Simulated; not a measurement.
# B3C2Y2, r2SCAN: a self-consistent calculation at fixed positions

Program: an electronic-structure code (development build), plane waves with its own PAW datasets. The cell is strained, with displaced atoms. It was generated, and needn't be a real material.

## Input

Lengths are in Å, energies in eV and positions fractional. Keys for the starting density, mixing and convergence are left out.

```yaml
crystal:
  lattice:
    - [3.395536, -0.042918, 0.048234]
    - [1.784519, -7.001677, 0.074723]
    - [-0.051436, 0.026698, -3.56685]
  atoms:
    - { symbol: B, position: [0.041035, 0.990002, 0.989803] }
    - { symbol: C, position: [0.122462, 0.789162, 0.975732] }
    - { symbol: C, position: [0.889673, 0.21242, 0.989117] }
    - { symbol: B, position: [0.241978, 0.562063, 0.008277] }
    - { symbol: B, position: [0.766557, 0.432045, 0.996755] }
    - { symbol: "Y", position: [0.375583, 0.271715, 0.510773] }
    - { symbol: "Y", position: [0.592597, 0.741174, 0.501208] }
kpoints:
  mp_grid: { grid: [6, 3, 5], shift: [0.5, 0.5, 0.0] }
magnetization:
  spin_polarized: false
scf:
  occupations: { method: cold, width: 0.055 }
  lower_state_search: "off"
hamiltonian:
  pseudopotentials: { kind: paw }
  xc: r2scan
basis:
  ecutwfc: 500
```

## Result

- Free energy: -8696.0820 eV per cell, -1242.2974 eV per atom (its zero depends on the PAW datasets)
- Energy extrapolated to zero smearing: -8696.0817 eV per cell
- Valence electrons: 39
- k-points at the start of the run: 45
- Spin: not polarised

Electrons near each atom are the smooth valence density's integral over a sphere (radii in Å: B 1.15, C 1.06, Y 1.40). The spheres may overlap, only waves up to 11 Å⁻¹ are summed, and the values aren't ionic charges.

| Atom | Electrons |
|---|---|
| B 1 | 3.54 |
| C 2 | 4.36 |
| C 3 | 4.21 |
| B 4 | 3.22 |
| B 5 | 3.30 |
| Y 6 | 9.08 |
| Y 7 | 9.09 |

Long-wave Fourier components of the smooth valence density, as its integral over the cell times exp(-iG·r), in electrons:

| h k l | d, Å | Re | Im |
|---|---|---|---|
| 0 1 0 | 6.978 | -2.32 | 0.12 |
| 0 0 1 | 3.566 | -1.74 | 1.18 |
| 0 2 0 | 3.489 | -13.1 | 1.34 |
| 1 1 0 | 3.317 | 0.63 | -0.87 |
| 1 0 0 | 3.279 | -3.29 | -1.49 |
| 0 1 -1 | 3.193 | 0.94 | -0.26 |
| 0 1 1 | 3.157 | 1.27 | 0.18 |
| 1 2 0 | 2.775 | 6.52 | 0.10 |
| 1 -1 0 | 2.710 | 4.49 | 0.65 |
| 0 2 -1 | 2.512 | 7.32 | 0.26 |
| 0 2 1 | 2.476 | 6.67 | -1.07 |
| 1 1 -1 | 2.467 | 9.35 | -0.26 |
| 1 0 -1 | 2.443 | 9.70 | 0.15 |
| 1 1 1 | 2.392 | 8.46 | 0.20 |

This state isn't known to be the ground state.
